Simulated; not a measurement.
# Nb4Se8Hg, r2SCAN: a self-consistent calculation at fixed positions

Program: an electronic-structure code (development build), plane waves with its own PAW datasets. The cell is a known structure type with other elements put in, at an estimated volume. It was generated, and needn't be a real material.

## Input

Lengths are in Å, energies in eV and positions fractional. Keys for the starting density, mixing and convergence are left out.

```yaml
crystal:
  lattice:
    - [0.0, 5.34188, 5.34188]
    - [5.34188, 0.0, 5.34188]
    - [5.34188, 5.34188, 0.0]
  atoms:
    - { symbol: Nb, position: [0.3969, 0.3969, 0.3969] }
    - { symbol: Nb, position: [0.8093, 0.3969, 0.3969] }
    - { symbol: Nb, position: [0.3969, 0.3969, 0.8093] }
    - { symbol: Nb, position: [0.3969, 0.8093, 0.3969] }
    - { symbol: Se, position: [0.6357, 0.6357, 0.6357] }
    - { symbol: Se, position: [0.0929, 0.6357, 0.6357] }
    - { symbol: Se, position: [0.6357, 0.6357, 0.0929] }
    - { symbol: Se, position: [0.6357, 0.0929, 0.6357] }
    - { symbol: Se, position: [0.1344, 0.1344, 0.1344] }
    - { symbol: Se, position: [0.5968, 0.1344, 0.1344] }
    - { symbol: Se, position: [0.1344, 0.1344, 0.5968] }
    - { symbol: Se, position: [0.1344, 0.5968, 0.1344] }
    - { symbol: Hg, position: [0.0, 0.0, 0.0] }
kpoints:
  mp_grid: { grid: [3, 3, 3], shift: [0.0, 0.0, 0.0] }
magnetization:
  spin_polarized: false
scf:
  occupations: { method: fermi_dirac }
  lower_state_search: "off"
hamiltonian:
  pseudopotentials: { kind: paw }
  xc: r2scan
basis:
  ecutwfc: 500
```

## Result

- Free energy: -75918.0014 eV per cell, -5839.8463 eV per atom (its zero depends on the PAW datasets)
- Energy extrapolated to zero smearing: -75917.9433 eV per cell
- Valence electrons: 200
- k-points at the start of the run: 4
- Spin: not polarised

Electrons near each atom are the smooth valence density's integral over a sphere (radii in Å: Nb 1.40, Se 1.40, Hg 1.40). The spheres may overlap, only waves up to 11 Å⁻¹ are summed, and the values aren't ionic charges.

| Atom | Electrons |
|---|---|
| Nb 1 | 11.14 |
| Nb 2 | 11.14 |
| Nb 3 | 11.14 |
| Nb 4 | 11.14 |
| Se 5 | 15.13 |
| Se 6 | 15.13 |
| Se 7 | 15.13 |
| Se 8 | 15.13 |
| Se 9 | 15.13 |
| Se 10 | 15.13 |
| Se 11 | 15.13 |
| Se 12 | 15.13 |
| Hg 13 | 18.83 |

Long-wave Fourier components of the smooth valence density, as its integral over the cell times exp(-iG·r), in electrons:

| h k l | d, Å | Re | Im |
|---|---|---|---|
| 0 0 1 | 6.168 | -3.87 | -9.00 |
| 0 1 0 | 6.168 | -3.87 | -9.00 |
| 1 0 0 | 6.168 | -3.87 | -9.00 |
| 1 1 1 | 6.168 | -3.87 | 9.00 |
| 0 1 1 | 5.342 | 14.1 | 0.00 |
| 1 0 1 | 5.342 | 14.1 | 0.00 |
| 1 1 0 | 5.342 | 14.1 | 0.00 |
| 0 1 -1 | 3.777 | 18.6 | 0.00 |
| 1 0 -1 | 3.777 | 18.6 | 0.00 |
| 1 1 2 | 3.777 | 18.6 | 0.00 |
| 1 2 1 | 3.777 | 18.6 | 0.00 |
| 1 -1 0 | 3.777 | 18.6 | 0.00 |
| 2 1 1 | 3.777 | 18.6 | 0.00 |
| 0 1 2 | 3.221 | 19.7 | -10.1 |

This state isn't known to be the ground state.
